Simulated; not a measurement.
# Bi2Ag2K4, RPBE: a self-consistent calculation at fixed positions

Program: an electronic-structure code (development build), plane waves with its own PAW datasets. The cell is strained, with displaced atoms. It was generated, and needn't be a real material.

## Input

Lengths are in Å, energies in eV and positions fractional. Keys for the starting density, mixing and convergence are left out.

```yaml
crystal:
  lattice:
    - [5.117017, 4.023263, 0.037138]
    - [5.208762, -4.138874, 0.016541]
    - [-0.032177, -0.015558, -6.281767]
  atoms:
    - { symbol: Bi, position: [0.22134, 0.790265, 0.776353] }
    - { symbol: Bi, position: [0.764147, 0.229317, 0.24393] }
    - { symbol: Ag, position: [0.508504, 0.497141, 0.004992] }
    - { symbol: Ag, position: [0.505401, 0.492535, 0.49868] }
    - { symbol: K, position: [0.678181, 0.977586, 0.752195] }
    - { symbol: K, position: [0.32567, 0.014074, 0.231948] }
    - { symbol: K, position: [0.978204, 0.695862, 0.262655] }
    - { symbol: K, position: [0.016938, 0.323483, 0.750188] }
kpoints:
  mp_grid: { grid: [3, 3, 3], shift: [0.5, 0.0, 0.0] }
magnetization:
  spin_polarized: false
scf:
  occupations: { method: fermi_dirac }
  lower_state_search: "off"
hamiltonian:
  pseudopotentials: { kind: paw }
  xc: rpbe
basis:
  ecutwfc: 420
```

## Result

- Free energy: -46191.6984 eV per cell, -5773.9623 eV per atom (its zero depends on the PAW datasets)
- Energy extrapolated to zero smearing: -46191.6980 eV per cell
- Valence electrons: 104
- k-points at the start of the run: 14
- Spin: not polarised

Electrons near each atom are the smooth valence density's integral over a sphere (radii in Å: Bi 1.40, Ag 1.40, K 1.40). The spheres may overlap, only waves up to 11 Å⁻¹ are summed, and the values aren't ionic charges.

| Atom | Electrons |
|---|---|
| Bi 1 | 12.98 |
| Bi 2 | 13.05 |
| Ag 3 | 18.10 |
| Ag 4 | 18.03 |
| K 5 | 7.86 |
| K 6 | 7.87 |
| K 7 | 7.85 |
| K 8 | 7.85 |

Long-wave Fourier components of the smooth valence density, as the integral over the cell of the density times exp(-iG·r), in electrons:

| h k l | d, Å | Re | Im |
|---|---|---|---|
| 0 1 0 | 6.473 | -20.4 | -0.65 |
| 1 0 0 | 6.333 | -22.7 | 1.94 |
| 0 0 1 | 6.282 | 2.98 | -0.75 |
| 1 1 0 | 5.162 | 42.0 | -0.54 |
| 0 1 -1 | 4.513 | 12.6 | 0.08 |
| 0 1 1 | 4.502 | -9.60 | 2.45 |
| 1 0 -1 | 4.483 | -12.2 | -3.49 |
| 1 0 1 | 4.437 | 11.1 | 0.04 |
| 1 -1 0 | 4.080 | 2.44 | -4.54 |
| 1 1 -1 | 4.008 | 0.33 | -0.38 |
| 1 1 1 | 3.968 | 3.33 | -3.19 |
| 1 -1 -1 | 3.430 | 13.7 | -0.23 |
| 1 -1 1 | 3.414 | -17.3 | -0.75 |
| 0 2 0 | 3.236 | 13.9 | 5.12 |

This state isn't known to be the ground state.
